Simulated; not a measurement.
# Ba2FeMoO6, r2SCAN +U: a self-consistent calculation at fixed positions

Program: an electronic-structure code (development build), plane waves with its own PAW datasets. The cell is disordered. It was generated, and needn't be a real material.

## Input

Lengths are in Å, energies in eV and positions fractional. Keys for the starting density, mixing and convergence are left out.

```yaml
crystal:
  lattice:
    - [5.324225, -0.0177, 0.060169]
    - [-0.229126, 4.838314, 0.496583]
    - [0.253129, 0.137326, 5.127532]
  atoms:
    - { symbol: Ba, position: [0.887015, 0.756939, 0.416399] }
    - { symbol: Ba, position: [0.468925, 0.200804, 0.624845] }
    - { symbol: Fe, position: [0.220431, 0.204603, 0.140262] }
    - { symbol: Mo, position: [0.760491, 0.294598, 0.094342] }
    - { symbol: O, position: [0.077358, 0.393038, 0.812046] }
    - { symbol: O, position: [0.253098, 0.682672, 0.014838] }
    - { symbol: O, position: [0.311759, 0.709765, 0.60112] }
    - { symbol: O, position: [0.99252, 0.770903, 0.885358] }
    - { symbol: O, position: [0.330934, 0.598484, 0.314901] }
    - { symbol: O, position: [0.004361, 0.216949, 0.564129] }
kpoints:
  mp_grid: { grid: [4, 4, 4], shift: [0.5, 0.0, 0.5] }
magnetization:
  spin_polarized: false
scf:
  occupations: { method: fermi_dirac, width: 0.0661 }
  lower_state_search: "off"
hamiltonian:
  pseudopotentials: { kind: paw }
  xc: r2scan
  hubbard:
    projectors: all-electron-ortho-atomic
    sites:
      - { species: Fe, l: d, u_eff: 5.54 }
      - { species: Mo, l: d, u_eff: 2.23 }
basis:
  ecutwfc: 500
```

## Result

- Free energy: -24768.0273 eV per cell, -2476.8027 eV per atom (its zero depends on the PAW datasets)
- Energy extrapolated to zero smearing: -24767.9879 eV per cell
- Valence electrons: 86
- k-points at the start of the run: 32
- Spin: not polarised

Electrons near each atom are the smooth valence density's integral over a sphere (radii in Å: Ba 1.40, Fe 1.40, Mo 1.40, O 0.95). The spheres may overlap, only waves up to 11 Å⁻¹ are summed, and the values aren't ionic charges.

| Atom | Electrons |
|---|---|
| Ba 1 | 7.57 |
| Ba 2 | 7.60 |
| Fe 3 | 15.55 |
| Mo 4 | 12.61 |
| O 5 | 5.60 |
| O 6 | 5.54 |
| O 7 | 5.59 |
| O 8 | 5.54 |
| O 9 | 5.64 |
| O 10 | 5.59 |

Eigenvalues of the Hubbard occupation matrices (for one spin):

- Fe 3 3d: 0.08 0.34 0.96 0.98 0.99
- Mo 4 4d: 0.14 0.21 0.70 0.78 0.94

Long-wave Fourier components of the smooth valence density, as its integral over the cell times exp(-iG·r), in electrons:

| h k l | d, Å | Re | Im |
|---|---|---|---|
| 1 0 0 | 5.306 | 12.8 | -17.1 |
| 0 0 1 | 5.083 | 7.66 | -7.16 |
| 0 1 0 | 4.822 | -7.03 | -13.6 |
| 1 0 1 | 3.801 | 3.64 | 0.65 |
| 0 1 1 | 3.749 | -9.55 | -9.75 |
| 1 -1 0 | 3.675 | -2.54 | 2.91 |
| 1 0 -1 | 3.553 | 6.97 | -5.32 |
| 1 1 0 | 3.471 | 2.53 | 1.06 |
| 0 1 -1 | 3.292 | 5.26 | -8.76 |
| 1 1 1 | 3.069 | -5.16 | -2.79 |
| 1 -1 -1 | 3.055 | -2.20 | 2.78 |
| 1 -1 1 | 2.907 | -2.95 | -13.1 |
| 1 1 -1 | 2.699 | 2.74 | -0.18 |
| 2 0 0 | 2.653 | -12.0 | 4.20 |

This state isn't known to be the ground state.
